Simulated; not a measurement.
# Ge2Co4, a composed functional: a self-consistent calculation at fixed positions

Program: an electronic-structure code (development build), plane waves with its own PAW datasets. The cell is a known structure type with other elements put in, then strained and with its atoms displaced. It was generated, and needn't be a real material.

## Input

Lengths are in Å, energies in eV and positions fractional. Keys for the starting density, mixing and convergence are left out.

```yaml
crystal:
  lattice:
    - [3.813903, -0.013976, 0.053334]
    - [-1.919055, 3.238116, 0.038955]
    - [0.067236, 0.095525, 4.685242]
  atoms:
    - { symbol: Ge, position: [0.335362, 0.658602, 0.245832] }
    - { symbol: Ge, position: [0.666119, 0.33093, 0.754368] }
    - { symbol: Co, position: [0.339714, 0.678067, 0.747997] }
    - { symbol: Co, position: [0.664998, 0.331656, 0.249211] }
    - { symbol: Co, position: [0.000462, 0.004186, 0.007246] }
    - { symbol: Co, position: [0.001327, 0.997454, 0.502315] }
kpoints:
  mp_grid: { grid: [6, 6, 4], shift: [0.0, 0.5, 0.5] }
magnetization:
  spin_polarized: false
scf:
  occupations: { method: fermi_dirac }
  lower_state_search: "off"
hamiltonian:
  pseudopotentials: { kind: paw }
  xc: { exchange: { pbe: 0.6, rpw86: 0.4 }, correlation: lyp }
basis:
  ecutwfc: 420
```

## Result

- Free energy: -29159.6281 eV per cell, -4859.9380 eV per atom (its zero depends on the PAW datasets)
- Energy extrapolated to zero smearing: -29159.5426 eV per cell
- Valence electrons: 96
- k-points at the start of the run: 72
- Spin: not polarised

Electrons near each atom are the smooth valence density's integral over a sphere (radii in Å: Ge 1.40, Co 1.39). The spheres may overlap, only waves up to 11 Å⁻¹ are summed, and the values aren't ionic charges.

| Atom | Electrons |
|---|---|
| Ge 1 | 14.23 |
| Ge 2 | 14.23 |
| Co 3 | 17.93 |
| Co 4 | 17.93 |
| Co 5 | 17.62 |
| Co 6 | 17.58 |

Long-wave Fourier components of the smooth valence density, as its integral over the cell times exp(-iG·r), in electrons:

| h k l | d, Å | Re | Im |
|---|---|---|---|
| 0 0 1 | 4.681 | 0.51 | -0.46 |
| 1 -1 0 | 3.295 | 3.14 | 0.14 |
| 1 0 0 | 3.271 | 2.32 | 0.10 |
| 0 1 0 | 3.229 | 3.68 | -0.10 |
| 1 0 1 | 2.740 | 4.57 | -0.35 |
| 0 1 1 | 2.710 | -5.89 | 0.09 |
| 1 -1 1 | 2.699 | -4.76 | -0.91 |
| 1 -1 -1 | 2.690 | 4.36 | 1.70 |
| 1 0 -1 | 2.626 | -4.90 | 0.85 |
| 0 1 -1 | 2.609 | 5.33 | -1.49 |
| 0 0 2 | 2.341 | -16.7 | -1.68 |
| 1 0 2 | 1.946 | 34.9 | -1.24 |
| 0 1 2 | 1.933 | 35.3 | -1.07 |
| 1 -1 2 | 1.912 | 35.4 | -1.08 |

This state isn't known to be the ground state.
